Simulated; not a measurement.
# F2Au2Eu2, r2SCAN: a self-consistent calculation at fixed positions

Program: an electronic-structure code (development build), plane waves with its own PAW datasets. The cell is a known structure type with other elements put in, at an estimated volume. It was generated, and needn't be a real material.

## Input

Lengths are in Å, energies in eV and positions fractional. Keys for the starting density, mixing and convergence are left out.

```yaml
crystal:
  lattice:
    - [2.180809, 3.77727, 0.0]
    - [-2.180809, 3.77727, 0.0]
    - [0.0, 0.0, 7.927328]
  atoms:
    - { symbol: F, position: [0.3333, 0.3334, 0.25] }
    - { symbol: F, position: [0.6666, 0.6667, 0.75] }
    - { symbol: Au, position: [0.3333, 0.3334, 0.75] }
    - { symbol: Au, position: [0.6666, 0.6667, 0.25] }
    - { symbol: Eu, position: [0.0, 0.0, 0.0] }
    - { symbol: Eu, position: [0.0, 0.0, 0.5] }
kpoints:
  mp_grid: { grid: [5, 5, 3], shift: [0.0, 0.0, 0.5] }
magnetization:
  spin_polarized: false
scf:
  occupations: { method: fermi_dirac }
  lower_state_search: "off"
hamiltonian:
  pseudopotentials: { kind: paw }
  xc: r2scan
basis:
  ecutwfc: 500
```

## Result

- Free energy: -45494.5739 eV per cell, -7582.4290 eV per atom (its zero depends on the PAW datasets)
- Energy extrapolated to zero smearing: -45494.4170 eV per cell
- Valence electrons: 86
- k-points at the start of the run: 18
- Spin: not polarised

Electrons near each atom are the smooth valence density's integral over a sphere (radii in Å: F 0.96, Au 1.40, Eu 1.40). The spheres may overlap, only waves up to 11 Å⁻¹ are summed, and the values aren't ionic charges.

| Atom | Electrons |
|---|---|
| F 1 | 6.66 |
| F 2 | 6.66 |
| Au 3 | 17.88 |
| Au 4 | 17.88 |
| Eu 5 | 14.63 |
| Eu 6 | 14.63 |

Long-wave Fourier components of the smooth valence density, as its integral over the cell times exp(-iG·r), in electrons:

| h k l | d, Å | Re | Im |
|---|---|---|---|
| 0 0 2 | 3.964 | -17.5 | 0.00 |
| 0 1 0 | 3.777 | 2.84 | 0.01 |
| 1 0 0 | 3.777 | 2.84 | -0.01 |
| 1 1 0 | 3.777 | 2.85 | 0.00 |
| 0 1 1 | 3.410 | 12.5 | 0.00 |
| 0 1 -1 | 3.410 | -12.5 | 0.00 |
| 1 0 1 | 3.410 | 12.5 | 0.00 |
| 1 0 -1 | 3.410 | -12.5 | 0.00 |
| 1 1 1 | 3.410 | -12.5 | 0.00 |
| 1 1 -1 | 3.410 | 12.5 | 0.00 |
| 0 1 2 | 2.735 | 33.7 | -0.01 |
| 0 1 -2 | 2.735 | 33.7 | -0.01 |
| 1 0 2 | 2.735 | 33.7 | 0.01 |
| 1 0 -2 | 2.735 | 33.7 | 0.01 |

A later search on this cell and these settings reached a state 14 meV per atom lower, so the state above isn't the ground state.
